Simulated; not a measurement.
# CuBr, a composed functional: a self-consistent calculation at fixed positions

Program: an electronic-structure code (development build), plane waves with its own PAW datasets. The cell matches entry 1010076 of the Crystallography Open Database, at 1.046 times its volume per atom.

## Input

Lengths are in Å, energies in eV and positions fractional. Keys for the starting density, mixing and convergence are left out.

```yaml
crystal:
  lattice:
    - [0.0, 2.9538014, 2.9538014]
    - [2.9538014, 0.0, 2.9538014]
    - [2.9538014, 2.9538014, 0.0]
  atoms:
    - { symbol: Cu, position: [0.0, 0.0, 0.0], spin: 1.0 }
    - { symbol: Br, position: [0.25, 0.25, 0.25], spin: 0.0 }
kpoints:
  mp_grid: { grid: [3, 3, 3], shift: [0, 0, 0] }
magnetization:
  spin_polarized: true
scf:
  occupations: { method: fermi_dirac }
hamiltonian:
  pseudopotentials: { kind: paw }
  xc: { preset: r2scan0, exx: 0.271 }
basis:
  ecutwfc: 500
```

## Result

The hybrid ran on the mesh above. Its free energy and density were then corrected to a 5×5×5 mesh, by adding the change that an r2SCAN run showed between the two meshes.

- Free energy: -9422.2161 eV per cell, -4711.1081 eV per atom (its zero depends on the PAW datasets)
- Valence electrons: 26
- k-points at the start of the run: 4
- Spin: collinear, with every site's spin moment under 0.01 μB

Electrons near each atom are the smooth valence density's integral over a sphere (radii in Å: Cu 1.40, Br 1.40). The spheres may overlap, only waves up to 11 Å⁻¹ are summed, and the values aren't ionic charges.

| Atom | Electrons |
|---|---|
| Cu 1 | 18.24 |
| Br 2 | 6.25 |

Long-wave Fourier components of the smooth valence density, as its integral over the cell times exp(-iG·r), in electrons:

| h k l | d, Å | Re | Im |
|---|---|---|---|
| 0 0 1 | 3.411 | 15.4 | -3.51 |
| 0 1 0 | 3.411 | 15.4 | -3.51 |
| 1 0 0 | 3.411 | 15.4 | -3.51 |
| 1 1 1 | 3.411 | 15.4 | 3.51 |
| 0 1 1 | 2.954 | 11.8 | 0.00 |
| 1 0 1 | 2.954 | 11.8 | 0.00 |
| 1 1 0 | 2.954 | 11.8 | 0.00 |
| 0 1 -1 | 2.089 | 12.9 | 0.00 |
| 1 0 -1 | 2.089 | 12.9 | 0.00 |
| 1 1 2 | 2.089 | 12.9 | 0.00 |
| 1 2 1 | 2.089 | 12.9 | 0.00 |
| 1 -1 0 | 2.089 | 12.9 | 0.00 |
| 2 1 1 | 2.089 | 12.9 | 0.00 |
| 0 1 2 | 1.781 | 10.5 | 0.28 |

This state isn't known to be the ground state.
